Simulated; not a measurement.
# Cr4Au2, LDA: a self-consistent calculation at fixed positions

Program: an electronic-structure code (development build), plane waves with its own PAW datasets. The cell is a known structure type with other elements put in, at an estimated volume. It was generated, and needn't be a real material.

## Input

Lengths are in Å, energies in eV and positions fractional. Keys for the starting density, mixing and convergence are left out.

```yaml
crystal:
  lattice:
    - [1.652951, 4.958853, -4.241151]
    - [3.305902, 0.0, 0.0]
    - [-1.652951, 1.652951, 4.241151]
  atoms:
    - { symbol: Cr, position: [0.3335, 0.333, 0.9995], spin: 3, spin_axis: [-0.46335, -0.7985, -0.38433] }
    - { symbol: Cr, position: [0.8335, 0.333, 0.4995], spin: 3, spin_axis: [0.14768, -0.04589, 0.98797] }
    - { symbol: Cr, position: [0.1665, 0.667, 0.5005], spin: 3, spin_axis: [0.71837, 0.23695, -0.65406] }
    - { symbol: Cr, position: [0.6665, 0.667, 0.0005], spin: 3, spin_axis: [-0.97575, 0.06264, -0.20972] }
    - { symbol: Au, position: [0.0, 0.0, 0.0] }
    - { symbol: Au, position: [0.5, 0.0, 0.5] }
kpoints:
  mp_grid: { grid: [3, 6, 4], shift: [0.5, 0.5, 0.5] }
magnetization:
  noncollinear: true
  spin_orbit: false
scf:
  occupations: { method: fermi_dirac, width: 0.0108 }
hamiltonian:
  pseudopotentials: { kind: paw }
  xc: lda
basis:
  ecutwfc: 420
```

## Result

- Free energy: -39018.5450 eV per cell, -6503.0908 eV per atom (its zero depends on the PAW datasets)
- Energy extrapolated to zero smearing: -39018.5438 eV per cell
- Valence electrons: 94
- k-points at the start of the run: 72
- Spin: spinor wavefunctions
- Total spin moment of the cell: about (0.0, 0.0, 0.0) μB

Electrons near each atom are the smooth valence density's integral over a sphere (radii in Å: Cr 1.40, Au 1.40). The spheres may overlap, only waves up to 11 Å⁻¹ are summed, and the values aren't ionic charges. The spin moments are the program's own, under a smooth weight round each atom that overlaps its neighbours', so an atom can show some of a neighbour's spin and they needn't add up to the total.

| Atom | Electrons | Spin moment (x, y, z), μB |
|---|---|---|
| Cr 1 | 13.27 | 0.11, -2.06, 1.34 |
| Cr 2 | 13.27 | -0.16, -1.38, 2.03 |
| Cr 3 | 13.27 | 0.16, 1.39, -2.03 |
| Cr 4 | 13.27 | -0.11, 2.06, -1.34 |
| Au 5 | 18.05 | 0.00, 0.00, 0.00 |
| Au 6 | 18.05 | 0.00, 0.00, 0.00 |

Long-wave Fourier components of the smooth valence density, as its integral over the cell times exp(-iG·r), in electrons:

| h k l | d, Å | Re | Im |
|---|---|---|---|
| 1 0 -1 | 4.241 | 6.76 | 0.00 |
| 0 1 0 | 3.080 | 4.98 | 0.00 |
| 1 0 1 | 3.080 | 4.98 | 0.00 |
| 1 1 -1 | 3.080 | 4.98 | 0.00 |
| 2 0 0 | 3.080 | 4.98 | 0.00 |
| 1 -1 1 | 2.338 | 48.5 | 0.00 |
| 2 1 0 | 2.338 | 48.5 | 0.00 |
| 0 0 2 | 2.149 | 44.1 | 0.00 |
| 1 -1 -1 | 2.149 | 44.1 | 0.00 |
| 2 1 -2 | 2.149 | 44.1 | 0.00 |
| 3 0 -1 | 2.149 | 44.1 | 0.00 |
| 2 0 -2 | 2.121 | 1.70 | 0.00 |
| 0 1 -2 | 2.047 | 0.89 | 0.00 |
| 1 1 1 | 2.047 | 0.89 | 0.00 |

This state isn't known to be the ground state.
